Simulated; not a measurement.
# Ca2Sn2O6, r2SCAN: a self-consistent calculation at fixed positions

Program: an electronic-structure code (development build), plane waves with its own PAW datasets. The cell is strained, with displaced atoms. It was generated, and needn't be a real material. It carries a charge of +1 e.

## Input

Lengths are in Å, energies in eV and positions fractional. Keys for the starting density, mixing and convergence are left out.

```yaml
crystal:
  lattice:
    - [2.604662, -1.82999, -4.671273]
    - [0.008803, 3.043555, -4.626209]
    - [3.518704, 1.786584, 4.630124]
  atoms:
    - { symbol: Ca, position: [0.368465, 0.40438, 0.111979], spin: 0.1 }
    - { symbol: Ca, position: [0.627983, 0.647692, 0.907061], spin: 0.1 }
    - { symbol: Sn, position: [0.139344, 0.150803, 0.446609], spin: 0.1 }
    - { symbol: Sn, position: [0.862862, 0.850434, 0.546115], spin: 0.1 }
    - { symbol: O, position: [0.538874, 0.968282, 0.697213], spin: 0.1 }
    - { symbol: O, position: [0.208491, 0.620642, 0.735112], spin: 0.1 }
    - { symbol: O, position: [0.940157, 0.215815, 0.694845], spin: 0.1 }
    - { symbol: O, position: [0.446847, 0.048156, 0.291145], spin: 0.1 }
    - { symbol: O, position: [0.7692, 0.427141, 0.277486], spin: 0.1 }
    - { symbol: O, position: [0.071647, 0.828374, 0.300118], spin: 0.1 }
kpoints:
  mp_grid: { grid: [4, 4, 4], shift: [0.0, 0.0, 0.0] }
magnetization:
  spin_polarized: true
scf:
  occupations: { method: fermi_dirac, width: 0.0635 }
hamiltonian:
  pseudopotentials: { kind: paw }
  xc: r2scan
basis:
  ecutwfc: 500
total_charge: 1.0
```

## Result

- Free energy: -19145.4860 eV per cell, -1914.5486 eV per atom (its zero depends on the PAW datasets)
- Energy extrapolated to zero smearing: -19145.4598 eV per cell
- Valence electrons: 83
- k-points at the start of the run: 36
- Spin: collinear
- Total spin moment of the cell: about 1.0 μB

Electrons near each atom are the smooth valence density's integral over a sphere (radii in Å: Ca 1.40, Sn 1.40, O 0.95). The spheres may overlap, only waves up to 11 Å⁻¹ are summed, and the values aren't ionic charges. The spin moments are the program's own, from other spheres that don't overlap.

| Atom | Electrons | Spin moment, μB |
|---|---|---|
| Ca 1 | 8.61 | 0.00 |
| Ca 2 | 8.50 | 0.00 |
| Sn 3 | 13.15 | 0.00 |
| Sn 4 | 12.66 | 0.00 |
| O 5 | 5.64 | 0.32 |
| O 6 | 5.74 | 0.04 |
| O 7 | 5.73 | 0.16 |
| O 8 | 5.63 | 0.32 |
| O 9 | 5.72 | 0.07 |
| O 10 | 5.91 | 0.03 |

Long-wave Fourier components of the smooth valence density, as the integral over the cell of the density times exp(-iG·r), in electrons:

| h k l | d, Å | Re | Im |
|---|---|---|---|
| 0 0 1 | 5.138 | -16.9 | -1.34 |
| 1 0 0 | 4.652 | 5.14 | -0.94 |
| 1 1 -1 | 4.643 | 5.25 | 1.86 |
| 0 1 0 | 4.514 | 7.07 | 1.99 |
| 1 1 0 | 4.109 | -3.72 | -1.45 |
| 0 1 -1 | 4.083 | -12.1 | 1.29 |
| 1 0 -1 | 4.071 | -12.8 | -1.02 |
| 1 0 1 | 3.046 | -22.4 | 0.72 |
| 1 1 -2 | 3.025 | -22.6 | 0.64 |
| 0 1 1 | 2.963 | -25.4 | 2.16 |
| 2 1 -1 | 2.826 | 12.0 | -0.21 |
| 1 2 -1 | 2.768 | 16.5 | -0.66 |
| 1 -1 0 | 2.760 | 11.5 | -0.38 |
| 0 1 -2 | 2.611 | 4.68 | -0.11 |

This state isn't known to be the ground state.
